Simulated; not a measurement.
# TaF3, ωPBEh: a self-consistent calculation at fixed positions

Program: an electronic-structure code (development build), plane waves with its own PAW datasets. The cell is strained, with displaced atoms. It was generated, and needn't be a real material.

## Input

Lengths are in Å, energies in eV and positions fractional. Keys for the starting density, mixing and convergence are left out.

```yaml
crystal:
  lattice:
    - [3.706757, -0.075434, 0.112324]
    - [-0.075434, 3.818271, 0.086338]
    - [0.112324, 0.086338, 3.803559]
  atoms:
    - { symbol: Ta, position: [0.013769, 0.008939, 0.002822] }
    - { symbol: F, position: [0.51268, 0.982014, 0.044646] }
    - { symbol: F, position: [0.039509, 0.520871, 0.01151] }
    - { symbol: F, position: [0.986523, 0.000646, 0.491973] }
kpoints:
  mp_grid: { grid: [3, 3, 3], shift: [0, 0, 0] }
magnetization:
  spin_polarized: false
scf:
  occupations: { method: fermi_dirac }
hamiltonian:
  pseudopotentials: { kind: paw }
  xc: wpbeh
basis:
  ecutwfc: 420
```

## Result

The hybrid ran on the mesh above. Its free energy and density were then corrected to a 5×5×5 mesh, by adding the change that a PBE run showed between the two meshes.

- Free energy: -12347.7078 eV per cell, -3086.9269 eV per atom (its zero depends on the PAW datasets)
- Valence electrons: 34
- k-points at the start of the run: 14
- Spin: not polarised

Electrons near each atom are the smooth valence density's integral over a sphere (radii in Å: Ta 1.40, F 0.96). The spheres may overlap, only waves up to 11 Å⁻¹ are summed, and the values aren't ionic charges.

| Atom | Electrons |
|---|---|
| Ta 1 | 12.79 |
| F 2 | 6.97 |
| F 3 | 6.92 |
| F 4 | 6.93 |

Long-wave Fourier components of the smooth valence density, as its integral over the cell times exp(-iG·r), in electrons:

| h k l | d, Å | Re | Im |
|---|---|---|---|
| 0 1 0 | 3.813 | 14.2 | 0.96 |
| 0 0 1 | 3.795 | 13.9 | -2.52 |
| 1 0 0 | 3.699 | 13.9 | -1.21 |
| 0 1 1 | 2.756 | 0.81 | -0.49 |
| 1 0 1 | 2.734 | 0.88 | -1.13 |
| 1 -1 0 | 2.713 | 0.87 | 1.88 |
| 0 1 -1 | 2.629 | 0.11 | 2.32 |
| 1 1 0 | 2.601 | 0.74 | 1.32 |
| 1 0 -1 | 2.572 | 0.42 | -2.41 |
| 1 1 1 | 2.225 | -8.41 | 1.74 |
| 1 -1 1 | 2.219 | -8.37 | 2.04 |
| 1 -1 -1 | 2.195 | -8.91 | -0.42 |
| 1 1 -1 | 2.074 | -8.34 | -0.60 |
| 0 2 0 | 1.906 | 14.3 | -0.53 |

This state isn't known to be the ground state.
